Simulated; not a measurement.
# Be4Sr4Hg4, PBEsol: a self-consistent calculation at fixed positions

Program: an electronic-structure code (development build), plane waves with its own PAW datasets. The cell is disordered. It was generated, and needn't be a real material.

## Input

Lengths are in Å, energies in eV and positions fractional. Keys for the starting density, mixing and convergence are left out.

```yaml
crystal:
  lattice:
    - [6.351274, 1.310313, 0.519003]
    - [-0.67009, 6.724997, 0.37046]
    - [0.477711, -0.838575, 7.080526]
  atoms:
    - { symbol: Be, position: [0.712565, 0.569937, 0.561295] }
    - { symbol: Be, position: [0.887551, 0.271041, 0.632718] }
    - { symbol: Be, position: [0.142016, 0.241854, 0.375547] }
    - { symbol: Be, position: [0.150684, 0.243489, 0.052391] }
    - { symbol: Sr, position: [0.799347, 0.032342, 0.956205] }
    - { symbol: Sr, position: [0.478642, 0.457072, 0.205365] }
    - { symbol: Sr, position: [0.381609, 0.326059, 0.691832] }
    - { symbol: Sr, position: [0.13497, 0.848594, 0.529543] }
    - { symbol: Hg, position: [0.456645, 0.769526, 0.825777] }
    - { symbol: Hg, position: [0.9512, 0.549994, 0.248279] }
    - { symbol: Hg, position: [0.598693, 0.883232, 0.341623] }
    - { symbol: Hg, position: [0.83182, 0.559317, 0.88876] }
kpoints:
  mp_grid: { grid: [3, 3, 3], shift: [0.5, 0.0, 0.5] }
magnetization:
  spin_polarized: false
scf:
  occupations: { method: fermi_dirac }
  lower_state_search: "off"
hamiltonian:
  pseudopotentials: { kind: paw }
  xc: pbesol
basis:
  ecutwfc: 420
```

## Result

- Free energy: -68998.9356 eV per cell, -5749.9113 eV per atom (its zero depends on the PAW datasets)
- Energy extrapolated to zero smearing: -68998.8083 eV per cell
- Valence electrons: 128
- k-points at the start of the run: 14
- Spin: not polarised

Electrons near each atom are the smooth valence density's integral over a sphere (radii in Å: Be 1.31, Sr 1.40, Hg 1.40). The spheres may overlap, only waves up to 11 Å⁻¹ are summed, and the values aren't ionic charges.

| Atom | Electrons |
|---|---|
| Be 1 | 1.67 |
| Be 2 | 1.60 |
| Be 3 | 1.62 |
| Be 4 | 1.51 |
| Sr 5 | 8.07 |
| Sr 6 | 8.10 |
| Sr 7 | 8.08 |
| Sr 8 | 8.06 |
| Hg 9 | 18.63 |
| Hg 10 | 18.71 |
| Hg 11 | 18.58 |
| Hg 12 | 18.71 |

Long-wave Fourier components of the smooth valence density, as its integral over the cell times exp(-iG·r), in electrons:

| h k l | d, Å | Re | Im |
|---|---|---|---|
| 0 0 1 | 7.069 | 9.49 | -1.86 |
| 0 1 0 | 6.706 | -18.7 | 33.6 |
| 1 0 0 | 6.414 | -9.36 | 21.6 |
| 1 0 1 | 5.088 | 12.1 | 4.74 |
| 0 1 -1 | 5.080 | -13.6 | -1.83 |
| 1 1 0 | 4.933 | -29.9 | -16.3 |
| 0 1 1 | 4.675 | -15.7 | 3.80 |
| 1 0 -1 | 4.471 | -4.58 | 24.1 |
| 1 -1 0 | 4.385 | -11.0 | 3.37 |
| 1 1 1 | 4.120 | 12.5 | 9.82 |
| 1 -1 1 | 3.990 | 0.84 | 6.04 |
| 1 1 -1 | 3.975 | -15.0 | -27.2 |
| 0 0 2 | 3.535 | -23.3 | 31.2 |
| 1 -1 -1 | 3.509 | -2.57 | -7.69 |

This state isn't known to be the ground state.
